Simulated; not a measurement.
# Sb2Tm6Au, PBE: a self-consistent calculation at fixed positions

Program: an electronic-structure code (development build), plane waves with its own PAW datasets. The cell is a known structure type with other elements put in, then strained and with its atoms displaced. It was generated, and needn't be a real material.

## Input

Lengths are in Å, energies in eV and positions fractional. Keys for the starting density, mixing and convergence are left out.

```yaml
crystal:
  lattice:
    - [8.122306, 0.073764, 0.007784]
    - [-3.997271, 6.819917, -0.003659]
    - [0.004004, 0.000138, 4.070781]
  atoms:
    - { symbol: Sb, position: [0.335564, 0.637125, 0.031307] }
    - { symbol: Sb, position: [0.638173, 0.328909, 0.010168] }
    - { symbol: Tm, position: [0.25908, 0.01896, 0.052527] }
    - { symbol: Tm, position: [0.760031, 0.76477, 0.986114] }
    - { symbol: Tm, position: [0.004076, 0.248368, 0.974884] }
    - { symbol: Tm, position: [0.619838, 0.025574, 0.403663] }
    - { symbol: Tm, position: [0.378656, 0.378127, 0.561914] }
    - { symbol: Tm, position: [0.98712, 0.580021, 0.474137] }
    - { symbol: Au, position: [0.988975, 0.008179, 0.485691] }
kpoints:
  mp_grid: { grid: [3, 3, 5], shift: [0.0, 0.0, 0.0] }
magnetization:
  spin_polarized: false
scf:
  occupations: { method: fermi_dirac }
  lower_state_search: "off"
hamiltonian:
  pseudopotentials: { kind: paw }
  xc: pbe
basis:
  ecutwfc: 420
```

## Result

- Free energy: -103591.5163 eV per cell, -11510.1685 eV per atom (its zero depends on the PAW datasets)
- Energy extrapolated to zero smearing: -103590.5033 eV per cell
- Valence electrons: 187
- k-points at the start of the run: 23
- Spin: not polarised

Electrons near each atom are the smooth valence density's integral over a sphere (radii in Å: Sb 1.40, Tm 1.40, Au 1.40). The spheres may overlap, only waves up to 11 Å⁻¹ are summed, and the values aren't ionic charges.

| Atom | Electrons |
|---|---|
| Sb 1 | 13.33 |
| Sb 2 | 13.39 |
| Tm 3 | 21.05 |
| Tm 4 | 21.02 |
| Tm 5 | 21.11 |
| Tm 6 | 20.97 |
| Tm 7 | 21.03 |
| Tm 8 | 20.87 |
| Au 9 | 18.13 |

Long-wave Fourier components of the smooth valence density, as its integral over the cell times exp(-iG·r), in electrons:

| h k l | d, Å | Re | Im |
|---|---|---|---|
| 1 0 0 | 7.045 | 13.3 | 0.91 |
| 1 -1 0 | 6.932 | 17.2 | 3.07 |
| 0 1 0 | 6.856 | 12.4 | -12.9 |
| 0 0 1 | 4.071 | 11.1 | -12.1 |
| 2 -1 0 | 4.061 | -4.52 | -1.25 |
| 1 1 0 | 4.015 | -12.4 | 11.2 |
| 1 -2 0 | 3.952 | 1.44 | 0.92 |
| 1 0 1 | 3.527 | 0.49 | 1.61 |
| 2 0 0 | 3.522 | 8.56 | 6.79 |
| 1 0 -1 | 3.522 | -6.18 | -4.35 |
| 1 -1 1 | 3.513 | 5.78 | 19.0 |
| 1 -1 -1 | 3.508 | 11.6 | -16.7 |
| 0 1 1 | 3.500 | 11.4 | -14.3 |
| 0 1 -1 | 3.500 | 0.10 | 19.4 |

This state isn't known to be the ground state.
